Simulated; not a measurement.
# Pb4Mg4Ba2, PBE: a self-consistent calculation at fixed positions

Program: an electronic-structure code (development build), plane waves with its own PAW datasets. The cell matches entry 7222660 of the Crystallography Open Database, at 1.040 times its volume per atom.

## Input

Lengths are in Å, energies in eV and positions fractional. Keys for the starting density, mixing and convergence are left out.

```yaml
crystal:
  lattice:
    - [5.06542, 0.0, 0.0]
    - [0.0, 5.06542, 0.0]
    - [0.0, 0.0, 12.268447]
  atoms:
    - { symbol: Pb, position: [0.0, 0.5, 0.867] }
    - { symbol: Pb, position: [0.5, 0.0, 0.133] }
    - { symbol: Mg, position: [0.0, 0.0, 0.0] }
    - { symbol: Mg, position: [0.5, 0.5, 0.0] }
    - { symbol: Mg, position: [0.0, 0.5, 0.631] }
    - { symbol: Mg, position: [0.5, 0.0, 0.369] }
    - { symbol: Ba, position: [0.0, 0.5, 0.253] }
    - { symbol: Ba, position: [0.5, 0.0, 0.747] }
    - { symbol: Pb, position: [0.0, 0.0, 0.5] }
    - { symbol: Pb, position: [0.5, 0.5, 0.5] }
kpoints:
  mp_grid: { grid: [4, 4, 2], shift: [0.0, 0.0, 0.0] }
magnetization:
  spin_polarized: false
scf:
  occupations: { method: fermi_dirac, width: 0.0277 }
  lower_state_search: "off"
hamiltonian:
  pseudopotentials: { kind: paw }
  xc: pbe
basis:
  ecutwfc: 420
```

## Result

- Free energy: -67223.8046 eV per cell, -6722.3805 eV per atom (its zero depends on the PAW datasets)
- Energy extrapolated to zero smearing: -67223.7997 eV per cell
- Valence electrons: 116
- k-points at the start of the run: 12
- Spin: not polarised

Electrons near each atom are the smooth valence density's integral over a sphere (radii in Å: Pb 1.40, Mg 1.40, Ba 1.40). The spheres may overlap, only waves up to 11 Å⁻¹ are summed, and the values aren't ionic charges.

| Atom | Electrons |
|---|---|
| Pb 1 | 12.16 |
| Pb 2 | 12.16 |
| Mg 3 | 8.82 |
| Mg 4 | 8.82 |
| Mg 5 | 8.91 |
| Mg 6 | 8.91 |
| Ba 7 | 7.32 |
| Ba 8 | 7.32 |
| Pb 9 | 12.09 |
| Pb 10 | 12.09 |

Long-wave Fourier components of the smooth valence density, as its integral over the cell times exp(-iG·r), in electrons:

| h k l | d, Å | Re | Im |
|---|---|---|---|
| 0 0 1 | 12.268 | -2.97 | 0.00 |
| 0 0 2 | 6.134 | 23.1 | 0.00 |
| 0 1 1 | 4.682 | 0.00 | -16.0 |
| 0 1 -1 | 4.682 | 0.00 | 16.0 |
| 1 0 1 | 4.682 | 0.00 | 16.0 |
| 1 0 -1 | 4.682 | 0.00 | -16.0 |
| 0 0 3 | 4.090 | -6.16 | 0.00 |
| 0 1 2 | 3.906 | 0.00 | -3.64 |
| 0 1 -2 | 3.906 | 0.00 | 3.64 |
| 1 0 2 | 3.906 | 0.00 | 3.64 |
| 1 0 -2 | 3.906 | 0.00 | -3.64 |
| 1 1 0 | 3.582 | -8.90 | 0.00 |
| 1 -1 0 | 3.582 | -8.90 | 0.00 |
| 1 1 1 | 3.438 | -3.31 | 0.00 |

This state isn't known to be the ground state.
